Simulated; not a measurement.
# YbAu3, r2SCAN +U with spin-orbit coupling: a self-consistent calculation at fixed positions

Program: an electronic-structure code (development build), plane waves with its own PAW datasets. The cell is a known structure type with other elements put in, then strained and with its atoms displaced. It was generated, and needn't be a real material.

## Input

Lengths are in Å, energies in eV and positions fractional. Keys for the starting density, mixing and convergence are left out.

```yaml
crystal:
  lattice:
    - [4.185903, 0.040581, 0.017126]
    - [0.040581, 4.29768, 0.075543]
    - [0.017126, 0.075543, 4.331847]
  atoms:
    - { symbol: Yb, position: [0.997191, 0.986234, 0.015265] }
    - { symbol: Au, position: [0.004366, 0.507881, 0.483551] }
    - { symbol: Au, position: [0.533803, 0.972868, 0.500681] }
    - { symbol: Au, position: [0.51629, 0.503308, 0.036685] }
kpoints:
  mp_grid: { grid: [4, 4, 4], shift: [0.0, 0.5, 0.0] }
magnetization:
  noncollinear: true
  spin_orbit: true
scf:
  occupations: { method: fermi_dirac }
hamiltonian:
  pseudopotentials: { kind: paw_fr }
  xc: r2scan
  hubbard:
    projectors: all-electron-ortho-atomic
    sites: [{ species: Yb, l: f, u_eff: 5.81 }]
basis:
  ecutwfc: 500
```

## Result

- Free energy: -53199.0643 eV per cell, -13299.7661 eV per atom (its zero depends on the PAW datasets)
- Energy extrapolated to zero smearing: -53199.0355 eV per cell
- Valence electrons: 81
- k-points at the start of the run: 32
- Spin: spinor wavefunctions, with every site's spin moment under 0.01 μB

Electrons near each atom are the smooth valence density's integral over a sphere (radii in Å: Yb 1.40, Au 1.40). The spheres may overlap, only waves up to 11 Å⁻¹ are summed, and the values aren't ionic charges.

| Atom | Electrons |
|---|---|
| Yb 1 | 22.24 |
| Au 2 | 17.89 |
| Au 3 | 17.89 |
| Au 4 | 17.89 |

Eigenvalues of the Hubbard occupation matrices (spin and orbital together):

- Yb 1 4f: 0.99 0.99 0.99 0.99 0.99 0.99 0.99 0.99 1.00 1.00 1.00 1.00 1.00 1.00

Long-wave Fourier components of the smooth valence density, as the integral over the cell of the density times exp(-iG·r), in electrons:

| h k l | d, Å | Re | Im |
|---|---|---|---|
| 0 0 1 | 4.330 | 4.24 | -6.76 |
| 0 1 0 | 4.295 | 4.36 | 5.26 |
| 1 0 0 | 4.185 | 5.04 | 4.55 |
| 0 1 1 | 3.104 | 5.31 | 1.50 |
| 1 1 0 | 3.026 | 4.68 | 1.73 |
| 1 0 1 | 3.021 | 5.17 | -0.90 |
| 1 0 -1 | 2.998 | 4.65 | -0.48 |
| 0 1 -1 | 2.997 | 4.82 | -3.23 |
| 1 -1 0 | 2.970 | 5.60 | 2.01 |
| 1 1 1 | 2.516 | 43.4 | -3.46 |
| 1 -1 -1 | 2.471 | 42.4 | -2.51 |
| 1 1 -1 | 2.446 | 42.2 | 1.78 |
| 1 -1 1 | 2.428 | 41.0 | -7.56 |
| 0 0 2 | 2.165 | 35.7 | -4.44 |

This state isn't known to be the ground state.
